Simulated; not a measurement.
# SmB6, PBE: a self-consistent calculation at fixed positions

Program: an electronic-structure code (development build), plane waves with its own PAW datasets. The cell matches entry 2104764 of the Crystallography Open Database, at 1.043 times its volume per atom.

## Input

Lengths are in Å, energies in eV and positions fractional. Keys for the starting density, mixing and convergence are left out.

```yaml
crystal:
  lattice:
    - [4.1921226, 0.0, 0.0]
    - [0.0, 4.1921226, 0.0]
    - [0.0, 0.0, 4.1921226]
  atoms:
    - { symbol: Sm, position: [0.5, 0.5, 0.5] }
    - { symbol: B, position: [0.0, 0.0, 0.2989] }
    - { symbol: B, position: [0.0, 0.0, 0.7011] }
    - { symbol: B, position: [0.2989, 0.0, 0.0] }
    - { symbol: B, position: [0.7011, 0.0, 0.0] }
    - { symbol: B, position: [0.0, 0.2989, 0.0] }
    - { symbol: B, position: [0.0, 0.7011, 0.0] }
kpoints:
  mp_grid: { grid: [4, 4, 4], shift: [0.5, 0.5, 0.5] }
magnetization:
  spin_polarized: true
scf:
  occupations: { method: fermi_dirac }
hamiltonian:
  pseudopotentials: { kind: paw }
  xc: pbe
basis:
  ecutwfc: 420
```

## Result

- Free energy: -9183.5327 eV per cell, -1311.9332 eV per atom (its zero depends on the PAW datasets)
- Energy extrapolated to zero smearing: -9183.4199 eV per cell
- Valence electrons: 34
- k-points at the start of the run: 4
- Spin: collinear
- Total spin moment of the cell: about 5.8 μB

Electrons near each atom are the smooth valence density's integral over a sphere (radii in Å: Sm 1.40, B 1.15). The spheres may overlap, only waves up to 11 Å⁻¹ are summed, and the values aren't ionic charges. The spin moments are the program's own, from other spheres that don't overlap.

| Atom | Electrons | Spin moment, μB |
|---|---|---|
| Sm 1 | 13.68 | 5.61 |
| B 2 | 3.50 | 0.00 |
| B 3 | 3.50 | 0.00 |
| B 4 | 3.50 | 0.00 |
| B 5 | 3.50 | 0.00 |
| B 6 | 3.50 | 0.00 |
| B 7 | 3.50 | 0.00 |

Long-wave Fourier components of the smooth valence density, as its integral over the cell times exp(-iG·r), in electrons:

| h k l | d, Å | Re | Im |
|---|---|---|---|
| 0 0 1 | 4.192 | -4.27 | 0.00 |
| 0 1 0 | 4.192 | -4.27 | 0.00 |
| 1 0 0 | 4.192 | -4.27 | 0.00 |
| 0 1 1 | 2.964 | 9.71 | 0.00 |
| 0 1 -1 | 2.964 | 9.71 | 0.00 |
| 1 0 1 | 2.964 | 9.71 | 0.00 |
| 1 0 -1 | 2.964 | 9.71 | 0.00 |
| 1 1 0 | 2.964 | 9.71 | 0.00 |
| 1 -1 0 | 2.964 | 9.71 | 0.00 |
| 1 1 1 | 2.420 | -8.73 | 0.00 |
| 1 1 -1 | 2.420 | -8.73 | 0.00 |
| 1 -1 1 | 2.420 | -8.73 | 0.00 |
| 1 -1 -1 | 2.420 | -8.73 | 0.00 |
| 0 0 2 | 2.096 | 7.13 | 0.00 |

This state isn't known to be the ground state. An open f shell has many self-consistent states, and a run often ends in a higher one.
